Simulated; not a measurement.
# Br4Rb2H2Pd, a composed functional: a self-consistent calculation at fixed positions

Program: an electronic-structure code (development build), plane waves with its own PAW datasets. The cell is a known structure type with other elements put in, then strained and with its atoms displaced. It was generated, and needn't be a real material.

## Input

Lengths are in Å, energies in eV and positions fractional. Keys for the starting density, mixing and convergence are left out.

```yaml
crystal:
  lattice:
    - [-3.746228, 3.742889, 4.006937]
    - [3.807666, -3.737727, 4.05939]
    - [3.747341, 3.73884, -4.002126]
  atoms:
    - { symbol: Br, position: [0.18458, 0.158938, 0.371178] }
    - { symbol: Br, position: [0.232908, 0.811942, 0.022382] }
    - { symbol: Br, position: [0.806932, 0.815384, 0.589392] }
    - { symbol: Br, position: [0.803151, 0.218452, 0.022688] }
    - { symbol: Rb, position: [0.270904, 0.736649, 0.524704] }
    - { symbol: Rb, position: [0.713602, 0.251287, 0.495999] }
    - { symbol: H, position: [0.340784, 0.362266, 0.028982] }
    - { symbol: H, position: [0.617316, 0.622557, 0.001408] }
    - { symbol: Pd, position: [0.027345, 0.99985, 0.035222] }
kpoints:
  mp_grid: { grid: [2, 2, 2], shift: [0, 0, 0] }
magnetization:
  spin_polarized: false
scf:
  occupations: { method: fermi_dirac }
hamiltonian:
  pseudopotentials: { kind: paw }
  xc:
    exchange: pbe
    correlation: pbe
    exx: [{ coeff: 0.267, omega: 0.991 }, { coeff: 0.066 }]
basis:
  ecutwfc: 420
```

## Result

The hybrid ran on the mesh above. Its free energy and density were then corrected to a 4×3×4 mesh, by adding the change that a PBE run showed between the two meshes.

- Free energy: -24681.2344 eV per cell, -2742.3594 eV per atom (its zero depends on the PAW datasets)
- Valence electrons: 66
- k-points at the start of the run: 8
- Spin: not polarised

Electrons near each atom are the smooth valence density's integral over a sphere (radii in Å: Br 1.40, Rb 1.40, H 0.66, Pd 1.40). The spheres may overlap, only waves up to 11 Å⁻¹ are summed, and the values aren't ionic charges.

| Atom | Electrons |
|---|---|
| Br 1 | 7.98 |
| Br 2 | 6.55 |
| Br 3 | 6.25 |
| Br 4 | 6.24 |
| Rb 5 | 7.48 |
| Rb 6 | 7.49 |
| H 7 | 0.41 |
| H 8 | 0.42 |
| Pd 9 | 18.74 |

Long-wave Fourier components of the smooth valence density, as its integral over the cell times exp(-iG·r), in electrons:

| h k l | d, Å | Re | Im |
|---|---|---|---|
| 0 1 0 | 5.556 | 22.0 | 0.07 |
| 1 0 0 | 5.489 | 18.1 | -2.98 |
| 0 1 -1 | 5.482 | 21.1 | 3.41 |
| 1 0 -1 | 5.472 | 21.2 | 0.40 |
| 0 0 1 | 5.317 | 5.67 | -5.19 |
| 1 -1 0 | 5.315 | 5.09 | -3.05 |
| 1 1 -1 | 4.033 | 19.6 | -1.79 |
| 1 -1 -1 | 3.777 | 12.7 | 1.82 |
| 1 -1 1 | 3.741 | 10.2 | -5.01 |
| 1 1 0 | 3.231 | 23.1 | -3.13 |
| 0 2 -1 | 3.228 | 21.5 | 4.45 |
| 2 0 -1 | 3.198 | 21.0 | -0.16 |
| 1 1 -2 | 3.195 | 20.9 | 6.38 |
| 0 1 1 | 3.127 | 6.43 | -4.17 |

This state isn't known to be the ground state.
